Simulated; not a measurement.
# F3Mo, a composed functional: a self-consistent calculation at fixed positions

Program: an electronic-structure code (development build), plane waves with its own PAW datasets. The cell matches entry 2311072 of the Crystallography Open Database, at 1.024 times its volume per atom.

## Input

Lengths are in Å, energies in eV and positions fractional. Keys for the starting density, mixing and convergence are left out.

```yaml
crystal:
  lattice:
    - [3.929563, 0.0, 0.0]
    - [0.0, 3.929563, 0.0]
    - [0.0, 0.0, 3.929563]
  atoms:
    - { symbol: F, position: [0.5, 0.0, 0.0], spin: 0.0 }
    - { symbol: F, position: [0.0, 0.5, 0.0], spin: 0.0 }
    - { symbol: F, position: [0.0, 0.0, 0.5], spin: 0.0 }
    - { symbol: Mo, position: [0.0, 0.0, 0.0], spin: 2.0 }
kpoints:
  mp_grid: { grid: [3, 3, 3], shift: [0, 0, 0] }
magnetization:
  spin_polarized: true
scf:
  occupations: { method: fermi_dirac }
hamiltonian:
  pseudopotentials: { kind: paw }
  xc: { preset: r2scan0, exx: 0.132 }
basis:
  ecutwfc: 500
```

## Result

The hybrid ran on the mesh above. Its free energy and density were then corrected to a 5×5×5 mesh, by adding the change that an r2SCAN run showed between the two meshes.

- Free energy: -7397.0094 eV per cell, -1849.2523 eV per atom (its zero depends on the PAW datasets)
- Valence electrons: 35
- k-points at the start of the run: 4
- Spin: collinear
- Total spin moment of the cell: about 3.0 μB

Electrons near each atom are the smooth valence density's integral over a sphere (radii in Å: F 0.96, Mo 1.40). The spheres may overlap, only waves up to 11 Å⁻¹ are summed, and the values aren't ionic charges. The spin moments are the program's own, from other spheres that don't overlap.

| Atom | Electrons | Spin moment, μB |
|---|---|---|
| F 1 | 6.86 | 0.09 |
| F 2 | 6.86 | 0.09 |
| F 3 | 6.86 | 0.09 |
| Mo 4 | 13.21 | 1.62 |

Long-wave Fourier components of the smooth valence density, as the integral over the cell of the density times exp(-iG·r), in electrons:

| h k l | d, Å | Re | Im |
|---|---|---|---|
| 0 0 1 | 3.930 | 15.5 | 0.00 |
| 0 1 0 | 3.930 | 15.5 | 0.00 |
| 1 0 0 | 3.930 | 15.5 | 0.00 |
| 0 1 1 | 2.779 | 1.79 | 0.00 |
| 0 1 -1 | 2.779 | 1.79 | 0.00 |
| 1 0 1 | 2.779 | 1.79 | 0.00 |
| 1 0 -1 | 2.779 | 1.79 | 0.00 |
| 1 1 0 | 2.779 | 1.79 | 0.00 |
| 1 -1 0 | 2.779 | 1.79 | 0.00 |
| 1 1 1 | 2.269 | -8.11 | 0.00 |
| 1 1 -1 | 2.269 | -8.11 | 0.00 |
| 1 -1 1 | 2.269 | -8.11 | 0.00 |
| 1 -1 -1 | 2.269 | -8.11 | 0.00 |
| 0 0 2 | 1.965 | 16.2 | 0.00 |

This state isn't known to be the ground state. The atoms' spin moments are those before the correction to the finer mesh.
